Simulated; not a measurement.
# P4Fe2InGe4, r2SCAN +U: a self-consistent calculation at fixed positions

Program: an electronic-structure code (development build), plane waves with its own PAW datasets. The cell is a known structure type with other elements put in, then strained and with its atoms displaced. It was generated, and needn't be a real material.

## Input

Lengths are in Å, energies in eV and positions fractional. Keys for the starting density, mixing and convergence are left out.

```yaml
crystal:
  lattice:
    - [-0.037502, 4.046013, 0.001367]
    - [7.604623, -2.092332, -0.023442]
    - [2.031402, -0.020568, -6.348187]
  atoms:
    - { symbol: P, position: [0.423223, 0.711153, 0.929555] }
    - { symbol: P, position: [0.624231, 0.273189, 0.051703] }
    - { symbol: P, position: [0.568421, 0.161732, 0.621545] }
    - { symbol: P, position: [0.35494, 0.784386, 0.381031] }
    - { symbol: Fe, position: [0.201595, 0.452281, 0.392416] }
    - { symbol: Fe, position: [0.794654, 0.561732, 0.628057] }
    - { symbol: In, position: [0.932933, 0.995734, 0.997876] }
    - { symbol: Ge, position: [0.995835, 0.117519, 0.379454] }
    - { symbol: Ge, position: [0.968903, 0.862573, 0.6629] }
    - { symbol: Ge, position: [0.231461, 0.410057, 0.762795] }
    - { symbol: Ge, position: [0.717711, 0.57138, 0.28073] }
kpoints:
  mp_grid: { grid: [5, 3, 3], shift: [0.5, 0.0, 0.0] }
magnetization:
  spin_polarized: false
scf:
  occupations: { method: fermi_dirac, width: 0.0394 }
  lower_state_search: "off"
hamiltonian:
  pseudopotentials: { kind: paw }
  xc: r2scan
  hubbard:
    projectors: all-electron-ortho-atomic
    sites: [{ species: Fe, l: d, u_eff: 5.54 }]
basis:
  ecutwfc: 500
```

## Result

- Free energy: -34813.8533 eV per cell, -3164.8958 eV per atom (its zero depends on the PAW datasets)
- Energy extrapolated to zero smearing: -34813.8407 eV per cell
- Valence electrons: 121
- k-points at the start of the run: 23
- Spin: not polarised

Electrons near each atom are the smooth valence density's integral over a sphere (radii in Å: P 1.39, Fe 1.40, In 1.40, Ge 1.40). The spheres may overlap, only waves up to 11 Å⁻¹ are summed, and the values aren't ionic charges.

| Atom | Electrons |
|---|---|
| P 1 | 4.22 |
| P 2 | 4.15 |
| P 3 | 4.22 |
| P 4 | 4.30 |
| Fe 5 | 16.09 |
| Fe 6 | 15.82 |
| In 7 | 11.36 |
| Ge 8 | 12.99 |
| Ge 9 | 13.09 |
| Ge 10 | 13.05 |
| Ge 11 | 13.29 |

Eigenvalues of the Hubbard occupation matrices (for one spin):

- Fe 5 3d: 0.16 0.63 0.86 0.92 0.96
- Fe 6 3d: 0.15 0.47 0.93 0.94 0.96

Long-wave Fourier components of the smooth valence density, as its integral over the cell times exp(-iG·r), in electrons:

| h k l | d, Å | Re | Im |
|---|---|---|---|
| 0 1 0 | 7.217 | -19.7 | 1.78 |
| 0 0 1 | 6.342 | -26.0 | 4.28 |
| 0 1 1 | 5.715 | 11.5 | -0.32 |
| 0 1 -1 | 4.170 | 22.9 | -1.69 |
| 1 -1 0 | 3.913 | 30.8 | 5.67 |
| 1 0 0 | 3.878 | 28.1 | 5.64 |
| 0 2 1 | 3.657 | -28.5 | 2.63 |
| 0 2 0 | 3.609 | 30.9 | -1.57 |
| 1 -1 -1 | 3.463 | -12.1 | 1.49 |
| 1 0 1 | 3.436 | -8.88 | 5.90 |
| 0 1 2 | 3.301 | 34.1 | -7.63 |
| 1 -1 1 | 3.212 | 6.49 | 4.16 |
| 1 0 -1 | 3.194 | -12.2 | -2.76 |
| 0 0 2 | 3.171 | -9.92 | 6.81 |

This state isn't known to be the ground state.
